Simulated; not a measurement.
# NaScSe2, a composed functional: a self-consistent calculation at fixed positions

Program: an electronic-structure code (development build), plane waves with its own PAW datasets. The cell is a known structure type with other elements put in, at an estimated volume, with no exact symmetry. It was generated, and needn't be a real material.

## Input

Lengths are in Å, energies in eV and positions fractional. Keys for the starting density, mixing and convergence are left out.

```yaml
crystal:
  lattice:
    - [1.8965752, 3.33551134, 0.02554296]
    - [-1.88413731, 3.32833003, -0.00463828]
    - [0.0490116, -2.20001909, 6.63715854]
  atoms:
    - { symbol: Na, position: [0.002529, 0.027811, 0.007257] }
    - { symbol: Sc, position: [0.493416, 0.499511, 0.508559] }
    - { symbol: Se, position: [0.276279, 0.195541, 0.715313] }
    - { symbol: Se, position: [0.774168, 0.761877, 0.27905] }
kpoints:
  mp_grid: { grid: [6, 6, 3], shift: [0.5, 0.0, 0.0] }
magnetization:
  spin_polarized: false
scf:
  occupations: { method: cold, width: 0.0597 }
  lower_state_search: "off"
hamiltonian:
  pseudopotentials: { kind: paw }
  xc: { exchange: r2scan, correlation: pbesol }
basis:
  ecutwfc: 500
```

## Result

- Free energy: -14610.1108 eV per cell, -3652.5277 eV per atom (its zero depends on the PAW datasets)
- Energy extrapolated to zero smearing: -14610.1108 eV per cell
- Valence electrons: 52
- k-points at the start of the run: 54
- Spin: not polarised

Electrons near each atom are the smooth valence density's integral over a sphere (radii in Å: Na 1.40, Sc 1.40, Se 1.40). The spheres may overlap, only waves up to 11 Å⁻¹ are summed, and the values aren't ionic charges.

| Atom | Electrons |
|---|---|
| Na 1 | 8.32 |
| Sc 2 | 9.63 |
| Se 3 | 15.36 |
| Se 4 | 15.30 |

Long-wave Fourier components of the smooth valence density, as its integral over the cell times exp(-iG·r), in electrons:

| h k l | d, Å | Re | Im |
|---|---|---|---|
| 0 0 1 | 6.643 | -7.09 | 0.00 |
| 0 0 2 | 3.322 | -7.89 | -2.13 |
| 1 1 -1 | 3.283 | 0.09 | -1.65 |
| 1 0 0 | 3.258 | 0.04 | -0.37 |
| 0 1 0 | 3.234 | 4.85 | -0.58 |
| 1 1 0 | 3.166 | -9.08 | -0.45 |
| 0 1 -1 | 3.128 | -9.25 | -3.14 |
| 1 0 -1 | 3.111 | -8.49 | 4.70 |
| 1 0 1 | 2.769 | 32.5 | -3.33 |
| 1 1 -2 | 2.762 | 32.4 | -0.98 |
| 0 1 1 | 2.728 | 30.5 | 1.16 |
| 1 1 1 | 2.564 | 8.30 | -1.48 |
| 0 1 -2 | 2.548 | 4.52 | -0.73 |
| 1 0 -2 | 2.518 | 8.38 | -1.82 |

This state isn't known to be the ground state.
